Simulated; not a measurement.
# BN2Cu, a composed functional: a self-consistent calculation at fixed positions

Program: an electronic-structure code (development build), plane waves with its own PAW datasets. The system is an isolated atom, molecule or cluster in a periodic box.

## Input

Lengths are in Å, energies in eV and positions fractional. Keys for the starting density, mixing and convergence are left out.

```yaml
crystal:
  lattice:
    - [14.220588, 0.0, 0.0]
    - [0.0, 13.73925, 0.0]
    - [0.0, 0.0, 12.701102]
  atoms:
    - { symbol: B, position: [0.474661947, 0.551713375, 0.539271507] }
    - { symbol: "N", position: [0.397035628, 0.589054696, 0.531390317] }
    - { symbol: "N", position: [0.549299471, 0.512940359, 0.555465348] }
    - { symbol: Cu, position: [0.602964372, 0.410945304, 0.444534652], spin: 1 }
kpoints:
  mp_grid: { grid: [1, 1, 1], shift: [0.0, 0.0, 0.0] }
magnetization:
  spin_polarized: true
scf:
  occupations: { method: fermi_dirac }
hamiltonian:
  pseudopotentials: { kind: paw }
  xc: { exchange: r2scan, correlation: pbe }
basis:
  ecutwfc: 500
```

## Result

- Free energy: -7548.5667 eV per cell, -1887.1417 eV per atom (its zero depends on the PAW datasets)
- Energy extrapolated to zero smearing: -7548.5665 eV per cell
- Valence electrons: 32
- k-points at the start of the run: 1
- Spin: collinear
- Total spin moment of the cell: about 2.0 μB

Electrons near each atom are the smooth valence density's integral over a sphere (radii in Å: B 1.15, N 1.02, Cu 1.40). The spheres may overlap, only waves up to 11 Å⁻¹ are summed, and the values aren't ionic charges. The spin moments are the program's own, from other spheres that don't overlap.

| Atom | Electrons | Spin moment, μB |
|---|---|---|
| B 1 | 5.31 | -0.03 |
| N 2 | 4.91 | 0.50 |
| N 3 | 5.06 | 0.28 |
| Cu 4 | 17.92 | 0.01 |

Long-wave Fourier components of the smooth valence density, as its integral over the cell times exp(-iG·r), in electrons:

| h k l | d, Å | Re | Im |
|---|---|---|---|
| 1 0 0 | 14.221 | -26.4 | 9.05 |
| 0 1 0 | 13.739 | -27.7 | -5.61 |
| 0 0 1 | 12.701 | -29.7 | -2.72 |
| 1 1 0 | 9.881 | 30.3 | -3.53 |
| 1 -1 0 | 9.881 | 15.6 | -12.1 |
| 1 0 1 | 9.473 | 28.3 | -6.46 |
| 1 0 -1 | 9.473 | 20.7 | -10.1 |
| 0 1 1 | 9.326 | 21.7 | 7.14 |
| 0 1 -1 | 9.326 | 29.8 | 3.13 |
| 1 1 1 | 7.799 | -28.1 | 0.38 |
| 1 1 -1 | 7.799 | -28.4 | 6.09 |
| 1 -1 1 | 7.799 | -20.8 | 11.4 |
| 1 -1 -1 | 7.799 | -8.06 | 10.7 |
| 2 0 0 | 7.110 | 12.4 | -14.4 |

This state isn't known to be the ground state.
